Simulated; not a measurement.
# SmBr3Cs, r2SCAN +U with spin-orbit coupling: a self-consistent calculation at fixed positions

Program: an electronic-structure code (development build), plane waves with its own PAW datasets. The cell is a known structure type with other elements put in, at an estimated volume, with no exact symmetry. It was generated, and needn't be a real material.

## Input

Lengths are in Å, energies in eV and positions fractional. Keys for the starting density, mixing and convergence are left out.

```yaml
crystal:
  lattice:
    - [6.2895381, 0.0, 0.0]
    - [0.0, 6.2895381, 0.0]
    - [0.0, 0.0, 6.2895381]
  atoms:
    - { symbol: Sm, position: [0.003775144, 0.0005377, 0.001642764] }
    - { symbol: Br, position: [0.508659817, 0.006500253, 0.997452301] }
    - { symbol: Br, position: [0.998826474, 0.49645444, 0.999421889] }
    - { symbol: Br, position: [0.014545424, 0.012385619, 0.507161785] }
    - { symbol: Cs, position: [0.4955919, 0.493197126, 0.492491904] }
kpoints:
  mp_grid: { grid: [3, 3, 3], shift: [0.5, 0.5, 0.5] }
magnetization:
  noncollinear: true
  spin_orbit: true
scf:
  occupations: { method: gaussian, width: 0.0538 }
hamiltonian:
  pseudopotentials: { kind: paw_fr }
  xc: r2scan
  hubbard:
    projectors: all-electron-ortho-atomic
    sites: [{ species: Sm, l: f, u_eff: 2.4 }]
basis:
  ecutwfc: 500
```

## Result

- Free energy: -22287.4366 eV per cell, -4457.4873 eV per atom (its zero depends on the PAW datasets)
- Energy extrapolated to zero smearing: -22287.4366 eV per cell
- Valence electrons: 46
- k-points at the start of the run: 14
- Spin: spinor wavefunctions, with every site's spin moment under 0.01 μB

Electrons near each atom are the smooth valence density's integral over a sphere (radii in Å: Sm 1.40, Br 1.40, Cs 1.40). The spheres may overlap, only waves up to 11 Å⁻¹ are summed, and the values aren't ionic charges.

| Atom | Electrons |
|---|---|
| Sm 1 | 13.69 |
| Br 2 | 6.10 |
| Br 3 | 6.10 |
| Br 4 | 6.10 |
| Cs 5 | 6.66 |

Eigenvalues of the Hubbard occupation matrices (spin and orbital together):

- Sm 1 4f: 0.00 0.00 0.00 0.00 0.00 0.00 0.00 0.00 0.99 0.99 0.99 0.99 0.99 0.99

Long-wave Fourier components of the smooth valence density, as its integral over the cell times exp(-iG·r), in electrons:

| h k l | d, Å | Re | Im |
|---|---|---|---|
| 0 0 1 | 6.290 | 12.6 | -0.06 |
| 0 1 0 | 6.290 | 12.6 | -1.17 |
| 1 0 0 | 6.290 | 12.6 | -0.67 |
| 0 1 1 | 4.447 | 11.9 | 0.66 |
| 0 1 -1 | 4.447 | 11.9 | -0.15 |
| 1 0 1 | 4.447 | 11.9 | 0.90 |
| 1 0 -1 | 4.447 | 11.9 | 0.33 |
| 1 1 0 | 4.447 | 11.8 | -0.44 |
| 1 -1 0 | 4.447 | 11.9 | -0.24 |
| 1 1 1 | 3.631 | -5.41 | 0.15 |
| 1 1 -1 | 3.631 | -5.48 | 0.54 |
| 1 -1 1 | 3.631 | -5.53 | -0.17 |
| 1 -1 -1 | 3.631 | -5.52 | 0.22 |
| 0 0 2 | 3.145 | 22.0 | -0.05 |

A later search on this cell and these settings reached a lower state, so the state above isn't the ground state. An open f shell has many self-consistent states, and a run often ends in a higher one.
